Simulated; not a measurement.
# MoI2, PBE: a self-consistent calculation at fixed positions

Program: an electronic-structure code (development build), plane waves with its own PAW datasets. The cell is a known structure type with other elements put in, at an estimated volume. It was generated, and needn't be a real material.

## Input

Lengths are in Å, energies in eV and positions fractional. Keys for the starting density, mixing and convergence are left out.

```yaml
crystal:
  lattice:
    - [4.15083, 0.0, 0.0]
    - [-2.075415, 3.594729, 0.0]
    - [0.0, 0.0, 6.897998]
  atoms:
    - { symbol: Mo, position: [0.0, 0.0, 0.0] }
    - { symbol: I, position: [0.33333, 0.66667, 0.25] }
    - { symbol: I, position: [0.66667, 0.33333, 0.75] }
kpoints:
  mp_grid: { grid: [5, 5, 3], shift: [0.0, 0.0, 0.0] }
magnetization:
  spin_polarized: false
scf:
  occupations: { method: cold, width: 0.2414 }
  lower_state_search: "off"
hamiltonian:
  pseudopotentials: { kind: paw }
  xc: pbe
basis:
  ecutwfc: 420
```

## Result

- Free energy: -19980.4982 eV per cell, -6660.1661 eV per atom (its zero depends on the PAW datasets)
- Energy extrapolated to zero smearing: -19980.4835 eV per cell
- Valence electrons: 48
- k-points at the start of the run: 12
- Spin: not polarised

Electrons near each atom are the smooth valence density's integral over a sphere (radii in Å: Mo 1.40, I 1.40). The spheres may overlap, only waves up to 11 Å⁻¹ are summed, and the values aren't ionic charges.

| Atom | Electrons |
|---|---|
| Mo 1 | 12.26 |
| I 2 | 15.06 |
| I 3 | 15.06 |

Long-wave Fourier components of the smooth valence density, as its integral over the cell times exp(-iG·r), in electrons:

| h k l | d, Å | Re | Im |
|---|---|---|---|
| 0 0 1 | 6.898 | 12.3 | 0.00 |
| 0 1 0 | 3.595 | -2.52 | 0.00 |
| 1 0 0 | 3.595 | -2.52 | 0.00 |
| 1 -1 0 | 3.595 | -2.52 | 0.00 |
| 0 0 2 | 3.449 | -13.8 | 0.00 |
| 0 1 1 | 3.188 | 26.5 | 0.00 |
| 0 1 -1 | 3.188 | -10.2 | 0.00 |
| 1 0 1 | 3.188 | -10.2 | 0.00 |
| 1 0 -1 | 3.188 | 26.5 | 0.00 |
| 1 -1 1 | 3.188 | 26.5 | 0.00 |
| 1 -1 -1 | 3.188 | -10.2 | 0.00 |
| 0 1 2 | 2.489 | 14.5 | 0.00 |
| 0 1 -2 | 2.489 | 14.6 | 0.00 |
| 1 0 2 | 2.489 | 14.6 | 0.00 |

This state isn't known to be the ground state.
